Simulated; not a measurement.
# TiSe2Li, PBE: a self-consistent calculation at fixed positions

Program: an electronic-structure code (development build), plane waves with its own PAW datasets. The cell is a known structure type with other elements put in, at an estimated volume. It was generated, and needn't be a real material.

## Input

Lengths are in Å, energies in eV and positions fractional. Keys for the starting density, mixing and convergence are left out.

```yaml
crystal:
  lattice:
    - [1.788928, 3.098513, 0.0]
    - [-1.788928, 3.098513, 0.0]
    - [0.0, 0.0, 6.400526]
  atoms:
    - { symbol: Ti, position: [0.0, 0.0, 0.0] }
    - { symbol: Se, position: [0.33333, 0.33334, 0.238] }
    - { symbol: Se, position: [0.66667, 0.66666, 0.762] }
    - { symbol: Li, position: [0.0, 0.0, 0.5] }
kpoints:
  mp_grid: { grid: [6, 6, 3], shift: [0.0, 0.0, 0.5] }
magnetization:
  spin_polarized: false
scf:
  occupations: { method: methfessel_paxton, width: 0.0937 }
  lower_state_search: "off"
hamiltonian:
  pseudopotentials: { kind: paw }
  xc: pbe
basis:
  ecutwfc: 420
```

## Result

- Free energy: -13647.3931 eV per cell, -3411.8483 eV per atom (its zero depends on the PAW datasets)
- Energy extrapolated to zero smearing: -13647.3926 eV per cell
- Valence electrons: 47
- k-points at the start of the run: 17
- Spin: not polarised

Electrons near each atom are the smooth valence density's integral over a sphere (radii in Å: Ti 1.40, Se 1.40, Li 1.40). The spheres may overlap, only waves up to 11 Å⁻¹ are summed, and the values aren't ionic charges.

| Atom | Electrons |
|---|---|
| Ti 1 | 11.02 |
| Se 2 | 15.19 |
| Se 3 | 15.19 |
| Li 4 | 2.80 |

Long-wave Fourier components of the smooth valence density, as the integral over the cell of the density times exp(-iG·r), in electrons:

| h k l | d, Å | Re | Im |
|---|---|---|---|
| 0 0 1 | 6.401 | 10.1 | 0.00 |
| 0 0 2 | 3.200 | -13.0 | 0.00 |
| 0 1 0 | 3.099 | -1.80 | 0.00 |
| 1 0 0 | 3.099 | -1.80 | 0.00 |
| 1 1 0 | 3.099 | -1.80 | 0.00 |
| 0 1 1 | 2.789 | -13.6 | 0.00 |
| 0 1 -1 | 2.789 | 22.2 | 0.00 |
| 1 0 1 | 2.789 | -13.6 | 0.00 |
| 1 0 -1 | 2.789 | 22.2 | 0.00 |
| 1 1 1 | 2.789 | 22.2 | 0.00 |
| 1 1 -1 | 2.789 | -13.6 | 0.00 |
| 0 1 2 | 2.226 | 13.3 | 0.00 |
| 0 1 -2 | 2.226 | 17.8 | 0.00 |
| 1 0 2 | 2.226 | 13.3 | 0.00 |

This state isn't known to be the ground state.
